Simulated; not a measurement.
# Zn2Al4O8, a composed functional: a self-consistent calculation at fixed positions

Program: an electronic-structure code (development build), plane waves with its own PAW datasets. The cell matches entry 9006214 of the Crystallography Open Database, at 1.034 times its volume per atom.

## Input

Lengths are in Å, energies in eV and positions fractional. Keys for the starting density, mixing and convergence are left out.

```yaml
crystal:
  lattice:
    - [0.0, 4.08892453, 4.08892453]
    - [4.08892453, 0.0, 4.08892453]
    - [4.08892453, 4.08892453, 0.0]
  atoms:
    - { symbol: Zn, position: [0.125, 0.125, 0.125] }
    - { symbol: Zn, position: [0.875, 0.875, 0.875] }
    - { symbol: Al, position: [0.5, 0.5, 0.5] }
    - { symbol: Al, position: [0.0, 0.5, 0.5] }
    - { symbol: Al, position: [0.5, 0.5, 0.0] }
    - { symbol: Al, position: [0.5, 0.0, 0.5] }
    - { symbol: O, position: [0.2639, 0.2639, 0.2639] }
    - { symbol: O, position: [0.2917, 0.7361, 0.7361] }
    - { symbol: O, position: [0.2639, 0.2639, 0.7083] }
    - { symbol: O, position: [0.7361, 0.2917, 0.7361] }
    - { symbol: O, position: [0.7083, 0.2639, 0.2639] }
    - { symbol: O, position: [0.7361, 0.7361, 0.7361] }
    - { symbol: O, position: [0.2639, 0.7083, 0.2639] }
    - { symbol: O, position: [0.7361, 0.7361, 0.2917] }
kpoints:
  mp_grid: { grid: [4, 4, 4], shift: [0.0, 0.0, 0.0] }
magnetization:
  spin_polarized: false
scf:
  occupations: { method: fermi_dirac }
  lower_state_search: "off"
hamiltonian:
  pseudopotentials: { kind: paw }
  xc: { exchange: { rpbe: 0.71, b88: 0.29 }, correlation: pbe }
basis:
  ecutwfc: 420
```

## Result

- Free energy: -13380.6353 eV per cell, -955.7597 eV per atom (its zero depends on the PAW datasets)
- Energy extrapolated to zero smearing: -13380.6353 eV per cell
- Valence electrons: 84
- k-points at the start of the run: 8
- Spin: not polarised

Electrons near each atom are the smooth valence density's integral over a sphere (radii in Å: Zn 1.40, Al 1.40, O 0.95). The spheres may overlap, only waves up to 11 Å⁻¹ are summed, and the values aren't ionic charges.

| Atom | Electrons |
|---|---|
| Zn 1 | 11.82 |
| Zn 2 | 11.82 |
| Al 3 | 3.61 |
| Al 4 | 3.61 |
| Al 5 | 3.61 |
| Al 6 | 3.61 |
| O 7 | 5.85 |
| O 8 | 5.85 |
| O 9 | 5.85 |
| O 10 | 5.85 |
| O 11 | 5.85 |
| O 12 | 5.85 |
| O 13 | 5.85 |
| O 14 | 5.85 |

Long-wave Fourier components of the smooth valence density, as its integral over the cell times exp(-iG·r), in electrons:

| h k l | d, Å | Re | Im |
|---|---|---|---|
| 0 0 1 | 4.721 | 5.71 | 0.00 |
| 0 1 0 | 4.721 | 5.71 | 0.00 |
| 1 0 0 | 4.721 | 5.71 | 0.00 |
| 1 1 1 | 4.721 | -5.71 | 0.00 |
| 0 1 -1 | 2.891 | 17.6 | 0.00 |
| 1 0 -1 | 2.891 | 17.6 | 0.00 |
| 1 1 2 | 2.891 | -17.6 | 0.00 |
| 1 2 1 | 2.891 | -17.6 | 0.00 |
| 1 -1 0 | 2.891 | 17.6 | 0.00 |
| 2 1 1 | 2.891 | -17.6 | 0.00 |
| 1 1 -1 | 2.466 | 9.46 | 0.00 |
| 1 2 0 | 2.466 | -9.46 | 0.00 |
| 2 1 0 | 2.466 | -9.46 | 0.00 |
| 2 2 1 | 2.466 | -9.46 | 0.00 |

This state isn't known to be the ground state.
